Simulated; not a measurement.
# In5IrYb, PBEsol: a self-consistent calculation at fixed positions

Program: an electronic-structure code (development build), plane waves with its own PAW datasets. The cell matches entry 7222791 of the Crystallography Open Database, at 0.975 times its volume per atom.

## Input

Lengths are in Å, energies in eV and positions fractional. Keys for the starting density, mixing and convergence are left out.

```yaml
crystal:
  lattice:
    - [4.580967, 0.0, 0.0]
    - [0.0, 4.580967, 0.0]
    - [0.0, 0.0, 7.340197]
  atoms:
    - { symbol: In, position: [0.5, 0.5, 0.0] }
    - { symbol: Ir, position: [0.0, 0.0, 0.5] }
    - { symbol: In, position: [0.5, 0.0, 0.29974] }
    - { symbol: In, position: [0.0, 0.5, 0.29974] }
    - { symbol: In, position: [0.5, 0.0, 0.70026] }
    - { symbol: In, position: [0.0, 0.5, 0.70026] }
    - { symbol: Yb, position: [0.0, 0.0, 0.0] }
kpoints:
  mp_grid: { grid: [4, 4, 3], shift: [0.5, 0.5, 0.0] }
magnetization:
  spin_polarized: false
scf:
  occupations: { method: fermi_dirac }
  lower_state_search: "off"
hamiltonian:
  pseudopotentials: { kind: paw }
  xc: pbesol
basis:
  ecutwfc: 420
```

## Result

- Free energy: -53105.2790 eV per cell, -7586.4684 eV per atom (its zero depends on the PAW datasets)
- Energy extrapolated to zero smearing: -53105.2175 eV per cell
- Valence electrons: 106
- k-points at the start of the run: 6
- Spin: not polarised

Electrons near each atom are the smooth valence density's integral over a sphere (radii in Å: In 1.40, Ir 1.40, Yb 1.40). The spheres may overlap, only waves up to 11 Å⁻¹ are summed, and the values aren't ionic charges.

| Atom | Electrons |
|---|---|
| In 1 | 11.53 |
| Ir 2 | 16.10 |
| In 3 | 11.60 |
| In 4 | 11.60 |
| In 5 | 11.60 |
| In 6 | 11.60 |
| Yb 7 | 22.12 |

Long-wave Fourier components of the smooth valence density, as the integral over the cell of the density times exp(-iG·r), in electrons:

| h k l | d, Å | Re | Im |
|---|---|---|---|
| 0 0 1 | 7.340 | 4.03 | 0.00 |
| 0 1 0 | 4.581 | 23.4 | 0.00 |
| 1 0 0 | 4.581 | 23.4 | 0.00 |
| 0 1 1 | 3.886 | -2.79 | 0.00 |
| 0 1 -1 | 3.886 | -2.79 | 0.00 |
| 1 0 1 | 3.886 | -2.79 | 0.00 |
| 1 0 -1 | 3.886 | -2.79 | 0.00 |
| 0 0 2 | 3.670 | 10.4 | 0.00 |
| 1 1 0 | 3.239 | 3.61 | 0.00 |
| 1 -1 0 | 3.239 | 3.61 | 0.00 |
| 1 1 1 | 2.963 | 23.0 | 0.00 |
| 1 1 -1 | 2.963 | 23.0 | 0.00 |
| 1 -1 1 | 2.963 | 23.0 | 0.00 |
| 1 -1 -1 | 2.963 | 23.0 | 0.00 |

This state isn't known to be the ground state.
